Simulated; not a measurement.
# SbF5Na, PBE: a self-consistent calculation at fixed positions

Program: an electronic-structure code (development build), plane waves with its own PAW datasets. The cell is a crystal's, with a point defect. It was generated, and needn't be a real material.

## Input

Lengths are in Å, energies in eV and positions fractional. Keys for the starting density, mixing and convergence are left out.

```yaml
crystal:
  lattice:
    - [-0.022639, 4.232126, 4.263625]
    - [3.754725, -0.074792, 4.315779]
    - [3.6983, 4.227853, -0.018366]
  atoms:
    - { symbol: Sb, position: [0.995146, 0.00314, 0.007167] }
    - { symbol: F, position: [0.784852, 0.213128, 0.214534] }
    - { symbol: F, position: [0.216421, 0.77773, 0.217239] }
    - { symbol: F, position: [0.207006, 0.794089, 0.790906] }
    - { symbol: F, position: [0.780032, 0.217222, 0.779508] }
    - { symbol: F, position: [0.215156, 0.214324, 0.795172] }
    - { symbol: Na, position: [0.501786, 0.501813, 0.496266] }
kpoints:
  mp_grid: { grid: [4, 4, 4], shift: [0.5, 0.5, 0.5] }
magnetization:
  spin_polarized: false
scf:
  occupations: { method: fermi_dirac }
  lower_state_search: "off"
hamiltonian:
  pseudopotentials: { kind: paw }
  xc: pbe
basis:
  ecutwfc: 420
```

## Result

- Free energy: -12008.0986 eV per cell, -1715.4427 eV per atom (its zero depends on the PAW datasets)
- Energy extrapolated to zero smearing: -12008.0517 eV per cell
- Valence electrons: 59
- k-points at the start of the run: 32
- Spin: not polarised

Electrons near each atom are the smooth valence density's integral over a sphere (radii in Å: Sb 1.40, F 0.96, Na 1.40). The spheres may overlap, only waves up to 11 Å⁻¹ are summed, and the values aren't ionic charges.

| Atom | Electrons |
|---|---|
| Sb 1 | 16.74 |
| F 2 | 7.08 |
| F 3 | 6.80 |
| F 4 | 7.04 |
| F 5 | 6.77 |
| F 6 | 6.80 |
| Na 7 | 8.34 |

Long-wave Fourier components of the smooth valence density, as its integral over the cell times exp(-iG·r), in electrons:

| h k l | d, Å | Re | Im |
|---|---|---|---|
| 0 1 0 | 4.776 | 10.9 | -6.41 |
| 1 0 0 | 4.701 | 10.7 | -5.68 |
| 0 0 1 | 4.683 | 11.0 | 5.43 |
| 1 1 1 | 4.664 | 10.5 | -6.59 |
| 1 1 0 | 4.298 | 37.6 | -2.23 |
| 1 0 1 | 4.266 | 25.3 | -0.61 |
| 0 1 1 | 3.737 | 24.8 | -0.19 |
| 0 1 -1 | 3.053 | 11.4 | -2.74 |
| 2 1 1 | 3.004 | 11.1 | -2.41 |
| 1 -1 0 | 2.839 | 1.02 | -0.01 |
| 1 2 1 | 2.832 | 11.2 | -1.51 |
| 1 0 -1 | 2.809 | 11.3 | -2.46 |
| 1 1 2 | 2.784 | 0.95 | -1.32 |
| 1 2 0 | 2.576 | 2.75 | 4.19 |

This state isn't known to be the ground state.
